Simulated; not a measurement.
# Ge2P6Au2Nb6, PBE: a self-consistent calculation at fixed positions

Program: an electronic-structure code (development build), plane waves with its own PAW datasets. The cell is a stack of two films. It was generated, and needn't be a real material.

## Input

Lengths are in Å, energies in eV and positions fractional. Keys for the starting density, mixing and convergence are left out.

```yaml
crystal:
  lattice:
    - [5.337631, 0.033018, 0.117038]
    - [0.293661, 5.451328, 0.09323]
    - [0.24892, 0.18657, 11.335402]
  atoms:
    - { symbol: Ge, position: [0.782932, 0.713838, 0.333394] }
    - { symbol: Ge, position: [0.227161, 0.098095, 0.108654] }
    - { symbol: P, position: [0.286724, 0.195627, 0.355777] }
    - { symbol: P, position: [0.771749, 0.163012, 0.131005] }
    - { symbol: P, position: [0.230592, 0.650278, 0.137252] }
    - { symbol: P, position: [0.684202, 0.527264, 0.115883] }
    - { symbol: P, position: [0.726685, 0.101971, 0.336791] }
    - { symbol: P, position: [0.284254, 0.5879, 0.352817] }
    - { symbol: Au, position: [0.643066, 0.998619, 0.520033] }
    - { symbol: Au, position: [0.17414, 0.494874, 0.78858] }
    - { symbol: Nb, position: [0.659199, 0.76574, 0.784505] }
    - { symbol: Nb, position: [0.369203, 0.498727, 0.541989] }
    - { symbol: Nb, position: [0.658392, 0.302237, 0.781898] }
    - { symbol: Nb, position: [0.869513, 0.549283, 0.56643] }
    - { symbol: Nb, position: [0.116698, 0.051643, 0.888334] }
    - { symbol: Nb, position: [0.151855, 0.008546, 0.665127] }
kpoints:
  mp_grid: { grid: [4, 4, 2], shift: [0.5, 0.0, 0.0] }
magnetization:
  spin_polarized: false
scf:
  occupations: { method: fermi_dirac }
  lower_state_search: "off"
hamiltonian:
  pseudopotentials: { kind: paw }
  xc: pbe
basis:
  ecutwfc: 420
```

## Result

- Free energy: -66728.1814 eV per cell, -4170.5113 eV per atom (its zero depends on the PAW datasets)
- Energy extrapolated to zero smearing: -66727.9512 eV per cell
- Valence electrons: 174
- k-points at the start of the run: 16
- Spin: not polarised

Electrons near each atom are the smooth valence density's integral over a sphere (radii in Å: Ge 1.40, P 1.39, Au 1.40, Nb 1.40). The spheres may overlap, only waves up to 11 Å⁻¹ are summed, and the values aren't ionic charges.

| Atom | Electrons |
|---|---|
| Ge 1 | 13.12 |
| Ge 2 | 12.91 |
| P 3 | 4.57 |
| P 4 | 4.78 |
| P 5 | 4.28 |
| P 6 | 4.57 |
| P 7 | 5.20 |
| P 8 | 4.90 |
| Au 9 | 18.12 |
| Au 10 | 17.95 |
| Nb 11 | 11.24 |
| Nb 12 | 11.54 |
| Nb 13 | 11.30 |
| Nb 14 | 11.36 |
| Nb 15 | 11.31 |
| Nb 16 | 11.15 |

Long-wave Fourier components of the smooth valence density, as its integral over the cell times exp(-iG·r), in electrons:

| h k l | d, Å | Re | Im |
|---|---|---|---|
| 0 0 1 | 11.323 | -23.4 | 29.4 |
| 0 0 2 | 5.661 | -12.9 | -1.97 |
| 0 1 0 | 5.447 | 1.92 | 0.93 |
| 1 0 0 | 5.325 | 1.47 | 0.00 |
| 0 1 1 | 4.971 | 11.2 | -23.4 |
| 1 0 1 | 4.898 | 21.2 | -18.2 |
| 0 1 -1 | 4.848 | 2.03 | -4.26 |
| 1 0 -1 | 4.742 | 4.75 | -27.2 |
| 0 1 2 | 3.990 | 5.88 | -11.2 |
| 1 0 2 | 3.963 | -19.6 | 4.01 |
| 1 1 0 | 3.925 | -18.4 | 3.13 |
| 0 1 -2 | 3.864 | 22.7 | 3.33 |
| 1 0 -2 | 3.800 | 2.11 | 1.30 |
| 0 0 3 | 3.774 | -28.7 | -14.6 |

This state isn't known to be the ground state.
